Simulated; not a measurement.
# Au3O4Rb12, r2SCAN: a self-consistent calculation at fixed positions

Program: an electronic-structure code (development build), plane waves with its own PAW datasets. The cell is a crystal's, with a point defect. It was generated, and needn't be a real material.

## Input

Lengths are in Å, energies in eV and positions fractional. Keys for the starting density, mixing and convergence are left out.

```yaml
crystal:
  lattice:
    - [7.728182, 0.016383, 0.162407]
    - [-3.849903, 6.591713, -0.043868]
    - [0.292872, 0.077743, 13.357598]
  atoms:
    - { symbol: Au, position: [0.611894, 0.305485, 0.130426] }
    - { symbol: Au, position: [0.670176, 0.314531, 0.62902] }
    - { symbol: Au, position: [0.305861, 0.664965, 0.379894] }
    - { symbol: O, position: [0.022072, 0.015705, 0.003943] }
    - { symbol: O, position: [0.982999, 0.016632, 0.488535] }
    - { symbol: O, position: [0.020864, 0.019035, 0.240926] }
    - { symbol: O, position: [0.025463, 0.028237, 0.743345] }
    - { symbol: Rb, position: [0.179139, 0.347291, 0.126789] }
    - { symbol: Rb, position: [0.161027, 0.329782, 0.618278] }
    - { symbol: Rb, position: [0.833408, 0.122016, 0.38325] }
    - { symbol: Rb, position: [0.845814, 0.177847, 0.89657] }
    - { symbol: Rb, position: [0.691572, 0.864469, 0.110997] }
    - { symbol: Rb, position: [0.695913, 0.81913, 0.647526] }
    - { symbol: Rb, position: [0.798371, 0.632896, 0.383299] }
    - { symbol: Rb, position: [0.818685, 0.65133, 0.894797] }
    - { symbol: Rb, position: [0.14026, 0.827469, 0.129806] }
    - { symbol: Rb, position: [0.142905, 0.811595, 0.62863] }
    - { symbol: Rb, position: [0.275462, 0.122911, 0.357866] }
    - { symbol: Rb, position: [0.327772, 0.166763, 0.886081] }
kpoints:
  mp_grid: { grid: [3, 3, 2], shift: [0.5, 0.5, 0.0] }
magnetization:
  spin_polarized: false
scf:
  occupations: { method: fermi_dirac, width: 0.0688 }
  lower_state_search: "off"
hamiltonian:
  pseudopotentials: { kind: paw }
  xc: r2scan
total_charge: 2
basis:
  ecutwfc: 500
```

## Result

- Free energy: -81113.3047 eV per cell, -4269.1213 eV per atom (its zero depends on the PAW datasets)
- Energy extrapolated to zero smearing: -81113.2280 eV per cell
- Valence electrons: 187
- k-points at the start of the run: 10
- Spin: not polarised

Electrons near each atom are the smooth valence density's integral over a sphere (radii in Å: Au 1.40, O 0.95, Rb 1.40). The spheres may overlap, only waves up to 11 Å⁻¹ are summed, and the values aren't ionic charges.

| Atom | Electrons |
|---|---|
| Au 1 | 17.75 |
| Au 2 | 17.74 |
| Au 3 | 17.75 |
| O 4 | 5.56 |
| O 5 | 5.54 |
| O 6 | 5.55 |
| O 7 | 5.51 |
| Rb 8 | 7.48 |
| Rb 9 | 7.48 |
| Rb 10 | 7.57 |
| Rb 11 | 7.46 |
| Rb 12 | 7.48 |
| Rb 13 | 7.48 |
| Rb 14 | 7.44 |
| Rb 15 | 7.45 |
| Rb 16 | 7.50 |
| Rb 17 | 7.46 |
| Rb 18 | 7.55 |
| Rb 19 | 7.49 |

Long-wave Fourier components of the smooth valence density, as its integral over the cell times exp(-iG·r), in electrons:

| h k l | d, Å | Re | Im |
|---|---|---|---|
| 0 0 1 | 13.348 | -10.8 | -14.7 |
| 1 0 0 | 6.677 | 16.5 | 10.1 |
| 0 0 2 | 6.674 | 2.61 | -18.5 |
| 1 -1 0 | 6.654 | 16.2 | -15.7 |
| 0 1 0 | 6.599 | 17.4 | -19.3 |
| 1 0 1 | 6.077 | -15.8 | 14.6 |
| 1 -1 1 | 6.031 | 17.2 | -9.90 |
| 0 1 1 | 5.943 | 16.4 | -10.9 |
| 0 1 -1 | 5.889 | -1.48 | -14.3 |
| 1 -1 -1 | 5.882 | 3.01 | -15.9 |
| 1 0 -1 | 5.872 | 14.9 | 2.13 |
| 1 0 2 | 4.825 | 21.5 | 14.2 |
| 1 -1 2 | 4.788 | -20.6 | 9.79 |
| 0 1 2 | 4.720 | -22.6 | 6.17 |

This state isn't known to be the ground state.
